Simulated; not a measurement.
# Se2O6Pb2, r2SCAN: a self-consistent calculation at fixed positions

Program: an electronic-structure code (development build), plane waves with its own PAW datasets. The cell is disordered. It was generated, and needn't be a real material.

## Input

Lengths are in Å, energies in eV and positions fractional. Keys for the starting density, mixing and convergence are left out.

```yaml
crystal:
  lattice:
    - [5.843916, -0.251286, 0.625841]
    - [0.531994, 4.610323, 0.038702]
    - [-0.631183, -1.361536, 6.293703]
  atoms:
    - { symbol: Se, position: [0.207249, 0.410691, 0.113474] }
    - { symbol: Se, position: [0.437154, 0.942162, 0.289292] }
    - { symbol: O, position: [0.6001, 0.419689, 0.26501] }
    - { symbol: O, position: [0.507858, 0.1342, 0.849505] }
    - { symbol: Pb, position: [0.388188, 0.594991, 0.648271] }
    - { symbol: Pb, position: [0.90449, 0.300787, 0.708416] }
    - { symbol: O, position: [0.119778, 0.879818, 0.981675] }
    - { symbol: O, position: [0.009814, 0.059471, 0.296825] }
    - { symbol: O, position: [0.785707, 0.08283, 0.046334] }
    - { symbol: O, position: [0.813562, 0.657285, 0.110809] }
kpoints:
  mp_grid: { grid: [3, 4, 3], shift: [0.0, 0.0, 0.0] }
magnetization:
  spin_polarized: false
scf:
  occupations: { method: fermi_dirac }
  lower_state_search: "off"
hamiltonian:
  pseudopotentials: { kind: paw }
  xc: r2scan
basis:
  ecutwfc: 500
```

## Result

- Free energy: -38184.4250 eV per cell, -3818.4425 eV per atom (its zero depends on the PAW datasets)
- Energy extrapolated to zero smearing: -38184.3073 eV per cell
- Valence electrons: 96
- k-points at the start of the run: 19
- Spin: not polarised

Electrons near each atom are the smooth valence density's integral over a sphere (radii in Å: Se 1.40, O 0.95, Pb 1.40). The spheres may overlap, only waves up to 11 Å⁻¹ are summed, and the values aren't ionic charges.

| Atom | Electrons |
|---|---|
| Se 1 | 14.44 |
| Se 2 | 14.57 |
| O 3 | 5.30 |
| O 4 | 5.35 |
| Pb 5 | 11.78 |
| Pb 6 | 11.73 |
| O 7 | 5.33 |
| O 8 | 5.29 |
| O 9 | 5.18 |
| O 10 | 5.24 |

Long-wave Fourier components of the smooth valence density, as the integral over the cell of the density times exp(-iG·r), in electrons:

| h k l | d, Å | Re | Im |
|---|---|---|---|
| 0 0 1 | 6.320 | 13.8 | -13.6 |
| 1 0 0 | 5.864 | -5.73 | -10.1 |
| 0 1 0 | 4.522 | -1.05 | -9.24 |
| 1 0 1 | 4.368 | 4.43 | 3.96 |
| 1 0 -1 | 4.232 | 15.7 | -5.72 |
| 0 1 -1 | 4.118 | -3.69 | 5.97 |
| 1 1 0 | 3.723 | 3.23 | -4.05 |
| 1 -1 0 | 3.454 | -8.19 | 13.5 |
| 1 1 -1 | 3.452 | -8.64 | 0.75 |
| 0 1 1 | 3.354 | 5.26 | -12.3 |
| 1 -1 1 | 3.294 | -1.83 | -8.65 |
| 0 0 2 | 3.160 | -17.8 | -14.8 |
| 1 1 1 | 3.009 | -9.33 | 26.4 |
| 2 0 0 | 2.932 | 5.68 | 11.6 |

This state isn't known to be the ground state.
